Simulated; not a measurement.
# SnTl2, a composed functional: a self-consistent calculation at fixed positions

Program: an electronic-structure code (development build), plane waves with its own PAW datasets. The cell is a known structure type with other elements put in, then strained and with its atoms displaced. It was generated, and needn't be a real material.

## Input

Lengths are in Å, energies in eV and positions fractional. Keys for the starting density, mixing and convergence are left out.

```yaml
crystal:
  lattice:
    - [1.938979, 3.320401, -0.047001]
    - [-1.90201, 3.299057, -0.096913]
    - [0.08206, -0.136604, 6.574349]
  atoms:
    - { symbol: Sn, position: [0.039688, 0.981116, 0.982005] }
    - { symbol: Tl, position: [0.374168, 0.310368, 0.228545] }
    - { symbol: Tl, position: [0.672402, 0.671685, 0.77738] }
kpoints:
  mp_grid: { grid: [3, 3, 2], shift: [0, 0, 0] }
magnetization:
  spin_polarized: false
scf:
  occupations: { method: fermi_dirac, width: 0.13 }
hamiltonian:
  pseudopotentials: { kind: paw }
  xc:
    exchange: pbe
    correlation: pbe
    exx: { coeff: 0.396, omega: 0.173 }
basis:
  ecutwfc: 420
```

## Result

The hybrid ran on the mesh above. Its free energy and density were then corrected to a 5×5×3 mesh, by adding the change that a PBE run showed between the two meshes.

- Free energy: -28927.0017 eV per cell, -9642.3339 eV per atom (its zero depends on the PAW datasets)
- Valence electrons: 40
- k-points at the start of the run: 10
- Spin: not polarised

Electrons near each atom are the smooth valence density's integral over a sphere (radii in Å: Sn 1.40, Tl 1.40). The spheres may overlap, only waves up to 11 Å⁻¹ are summed, and the values aren't ionic charges.

| Atom | Electrons |
|---|---|
| Sn 1 | 12.72 |
| Tl 2 | 11.44 |
| Tl 3 | 11.59 |

Long-wave Fourier components of the smooth valence density, as its integral over the cell times exp(-iG·r), in electrons:

| h k l | d, Å | Re | Im |
|---|---|---|---|
| 0 0 1 | 6.568 | 15.5 | 1.32 |
| 1 0 0 | 3.338 | -0.38 | -0.87 |
| 1 1 0 | 3.307 | 1.46 | -0.48 |
| 0 1 0 | 3.304 | 2.33 | 0.67 |
| 0 0 2 | 3.284 | -5.83 | 2.52 |
| 1 1 -1 | 3.006 | -5.05 | -1.06 |
| 0 1 -1 | 3.005 | 19.7 | 0.91 |
| 1 0 1 | 2.977 | -3.93 | 0.90 |
| 1 0 -1 | 2.975 | 17.1 | -4.09 |
| 1 1 1 | 2.905 | 18.4 | -1.28 |
| 0 1 1 | 2.901 | -5.13 | 1.34 |
| 1 1 -2 | 2.382 | 8.02 | -2.38 |
| 0 1 -2 | 2.382 | 13.4 | -0.03 |
| 1 0 2 | 2.342 | 9.48 | -0.73 |

This state isn't known to be the ground state.
